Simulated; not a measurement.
# Se4CdIn2, r2SCAN: a self-consistent calculation at fixed positions

Program: an electronic-structure code (development build), plane waves with its own PAW datasets. The cell is a known structure type with other elements put in, at an estimated volume, with no exact symmetry. It was generated, and needn't be a real material.

## Input

Lengths are in Å, energies in eV and positions fractional. Keys for the starting density, mixing and convergence are left out.

```yaml
crystal:
  lattice:
    - [0.03005493, 5.66686513, 0.01185839]
    - [5.88291094, 0.03005493, 0.06905185]
    - [2.88580189, 2.83632156, -5.90645522]
  atoms:
    - { symbol: Se, position: [0.349169, 0.393465, 0.724797] }
    - { symbol: Se, position: [0.62569, 0.101661, 0.242825] }
    - { symbol: Se, position: [0.918424, 0.865289, 0.729878] }
    - { symbol: Se, position: [0.128987, 0.640441, 0.257479] }
    - { symbol: Cd, position: [0.998752, 0.011498, 0.007994] }
    - { symbol: In, position: [0.754148, 0.262514, 0.503306] }
    - { symbol: In, position: [0.506749, 0.481067, 0.998892] }
kpoints:
  mp_grid: { grid: [4, 4, 3], shift: [0.0, 0.0, 0.5] }
magnetization:
  spin_polarized: false
scf:
  occupations: { method: fermi_dirac }
  lower_state_search: "off"
hamiltonian:
  pseudopotentials: { kind: paw }
  xc: r2scan
basis:
  ecutwfc: 500
```

## Result

- Free energy: -41408.7617 eV per cell, -5915.5374 eV per atom (its zero depends on the PAW datasets)
- Energy extrapolated to zero smearing: -41408.7617 eV per cell
- Valence electrons: 110
- k-points at the start of the run: 26
- Spin: not polarised

Electrons near each atom are the smooth valence density's integral over a sphere (radii in Å: Se 1.40, Cd 1.40, In 1.40). The spheres may overlap, only waves up to 11 Å⁻¹ are summed, and the values aren't ionic charges.

| Atom | Electrons |
|---|---|
| Se 1 | 15.10 |
| Se 2 | 15.22 |
| Se 3 | 15.01 |
| Se 4 | 15.10 |
| Cd 5 | 19.00 |
| In 6 | 11.45 |
| In 7 | 11.42 |

Long-wave Fourier components of the smooth valence density, as the integral over the cell of the density times exp(-iG·r), in electrons:

| h k l | d, Å | Re | Im |
|---|---|---|---|
| 0 0 1 | 5.946 | 13.6 | -0.84 |
| 0 1 0 | 5.322 | 6.64 | -8.61 |
| 0 1 1 | 5.223 | 9.83 | 2.16 |
| 1 0 0 | 5.123 | 10.8 | 6.23 |
| 1 0 1 | 5.108 | 9.27 | -4.60 |
| 1 1 1 | 4.102 | 15.6 | -1.14 |
| 1 -1 0 | 4.060 | 14.5 | -0.38 |
| 1 1 0 | 3.407 | 32.7 | 45.5 |
| 1 -1 1 | 3.374 | 29.3 | 45.0 |
| 1 1 2 | 3.346 | 35.3 | -48.1 |
| 1 -1 -1 | 3.332 | 25.8 | -43.9 |
| 0 1 -1 | 3.324 | 7.43 | 9.34 |
| 1 0 -1 | 3.254 | 1.72 | -8.59 |
| 0 1 2 | 3.252 | 2.79 | -15.5 |

This state isn't known to be the ground state.
